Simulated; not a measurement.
# O6AuHo3, BLYP: a self-consistent calculation at fixed positions

Program: an electronic-structure code (development build), plane waves with its own PAW datasets. The cell is a slab in vacuum. It was generated, and needn't be a real material.

## Input

Lengths are in Å, energies in eV and positions fractional. Keys for the starting density, mixing and convergence are left out.

```yaml
crystal:
  lattice:
    - [5.340409, 0.0, 0.0]
    - [0.156369, -6.702977, 0.0]
    - [0.0, 0.0, 20.05563362]
  atoms:
    - { symbol: O, position: [0.75278, 0.285521, 0.5432035] }
    - { symbol: O, position: [0.162419, 0.868165, 0.4869062] }
    - { symbol: Au, position: [0.975142, 0.054123, 0.50472984] }
    - { symbol: Ho, position: [0.005273, 0.510807, 0.5128287], spin: 4.0 }
    - { symbol: O, position: [0.284798, 0.212366, 0.53900299] }
    - { symbol: O, position: [0.673537, 0.900991, 0.49068995] }
    - { symbol: Ho, position: [0.452747, 0.90617, 0.57617894], spin: 4.0 }
    - { symbol: Ho, position: [0.522747, 0.257479, 0.4365505], spin: 4.0 }
    - { symbol: O, position: [0.73608, 0.487589, 0.42382107] }
    - { symbol: O, position: [0.253328, 0.513507, 0.43123692] }
kpoints:
  mp_grid: { grid: [4, 3, 1], shift: [0.5, 0.5, 0.0] }
magnetization:
  spin_polarized: true
scf:
  occupations: { method: fermi_dirac, width: 0.0351 }
hamiltonian:
  pseudopotentials: { kind: paw }
  xc: blyp
efield:
  axis: 3
  dipole_correction: true
basis:
  ecutwfc: 420
```

## Result

- Free energy: -50616.5459 eV per cell, -5061.6546 eV per atom (its zero depends on the PAW datasets)
- Energy extrapolated to zero smearing: -50616.5354 eV per cell
- Valence electrons: 118
- k-points at the start of the run: 6
- Spin: collinear
- Total spin moment of the cell: about 12.0 μB

Electrons near each atom are the smooth valence density's integral over a sphere (radii in Å: O 0.95, Au 1.40, Ho 1.40). The spheres may overlap, only waves up to 11 Å⁻¹ are summed, and the values aren't ionic charges. The spin moments are the program's own, from other spheres that don't overlap.

| Atom | Electrons | Spin moment, μB |
|---|---|---|
| O 1 | 5.66 | 0.07 |
| O 2 | 6.00 | 0.01 |
| Au 3 | 19.12 | 0.01 |
| Ho 4 | 19.01 | 3.79 |
| O 5 | 5.61 | 0.02 |
| O 6 | 5.67 | 0.01 |
| Ho 7 | 19.02 | 3.43 |
| Ho 8 | 19.11 | 3.74 |
| O 9 | 5.60 | 0.31 |
| O 10 | 5.54 | 0.36 |

Long-wave Fourier components of the smooth valence density, as its integral over the cell times exp(-iG·r), in electrons:

| h k l | d, Å | Re | Im |
|---|---|---|---|
| 0 0 1 | 20.056 | -111 | 0.53 |
| 0 0 2 | 10.028 | 92.3 | -0.97 |
| 0 1 0 | 6.703 | 8.75 | -16.3 |
| 0 0 3 | 6.685 | -66.3 | 1.41 |
| 0 1 1 | 6.357 | -16.3 | 26.5 |
| 0 1 -1 | 6.357 | -0.30 | 4.47 |
| 0 1 2 | 5.573 | 20.8 | -31.9 |
| 0 1 -2 | 5.573 | -6.57 | 5.59 |
| 1 0 0 | 5.339 | -2.21 | -0.37 |
| 1 0 1 | 5.159 | 2.25 | 0.90 |
| 1 0 -1 | 5.159 | -4.14 | -0.61 |
| 0 0 4 | 5.014 | 39.2 | -2.10 |
| 0 1 3 | 4.733 | -21.1 | 30.6 |
| 0 1 -3 | 4.733 | 9.98 | -11.7 |

This state isn't known to be the ground state. An open f shell has many self-consistent states, and a run often ends in a higher one.
